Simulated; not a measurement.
# HgY, PBEsol: a self-consistent calculation at fixed positions

Program: an electronic-structure code (development build), plane waves with its own PAW datasets. The cell matches entry 1523310 of the Crystallography Open Database, at 1.042 times its volume per atom.

## Input

Lengths are in Å, energies in eV and positions fractional. Keys for the starting density, mixing and convergence are left out.

```yaml
crystal:
  lattice:
    - [3.732855, 0.0, 0.0]
    - [0.0, 3.732855, 0.0]
    - [0.0, 0.0, 3.732855]
  atoms:
    - { symbol: Hg, position: [0.0, 0.0, 0.0] }
    - { symbol: "Y", position: [0.5, 0.5, 0.5] }
kpoints:
  mp_grid: { grid: [5, 5, 5], shift: [0.5, 0.5, 0.5] }
magnetization:
  spin_polarized: false
scf:
  occupations: { method: gaussian, width: 0.0601 }
  lower_state_search: "off"
hamiltonian:
  pseudopotentials: { kind: paw }
  xc: pbesol
basis:
  ecutwfc: 420
```

## Result

- Free energy: -17464.2959 eV per cell, -8732.1479 eV per atom (its zero depends on the PAW datasets)
- Energy extrapolated to zero smearing: -17464.2926 eV per cell
- Valence electrons: 31
- k-points at the start of the run: 10
- Spin: not polarised

Electrons near each atom are the smooth valence density's integral over a sphere (radii in Å: Hg 1.40, Y 1.40). The spheres may overlap, only waves up to 11 Å⁻¹ are summed, and the values aren't ionic charges.

| Atom | Electrons |
|---|---|
| Hg 1 | 18.67 |
| Y 2 | 8.76 |

Long-wave Fourier components of the smooth valence density, as its integral over the cell times exp(-iG·r), in electrons:

| h k l | d, Å | Re | Im |
|---|---|---|---|
| 0 0 1 | 3.733 | 8.16 | 0.00 |
| 0 1 0 | 3.733 | 8.16 | 0.00 |
| 1 0 0 | 3.733 | 8.16 | 0.00 |
| 0 1 1 | 2.639 | 15.5 | 0.00 |
| 0 1 -1 | 2.639 | 15.5 | 0.00 |
| 1 0 1 | 2.639 | 15.5 | 0.00 |
| 1 0 -1 | 2.639 | 15.5 | 0.00 |
| 1 1 0 | 2.639 | 15.5 | 0.00 |
| 1 -1 0 | 2.639 | 15.5 | 0.00 |
| 1 1 1 | 2.155 | 5.21 | 0.00 |
| 1 1 -1 | 2.155 | 5.21 | 0.00 |
| 1 -1 1 | 2.155 | 5.21 | 0.00 |
| 1 -1 -1 | 2.155 | 5.21 | 0.00 |
| 0 0 2 | 1.866 | 9.29 | 0.00 |

This state isn't known to be the ground state.
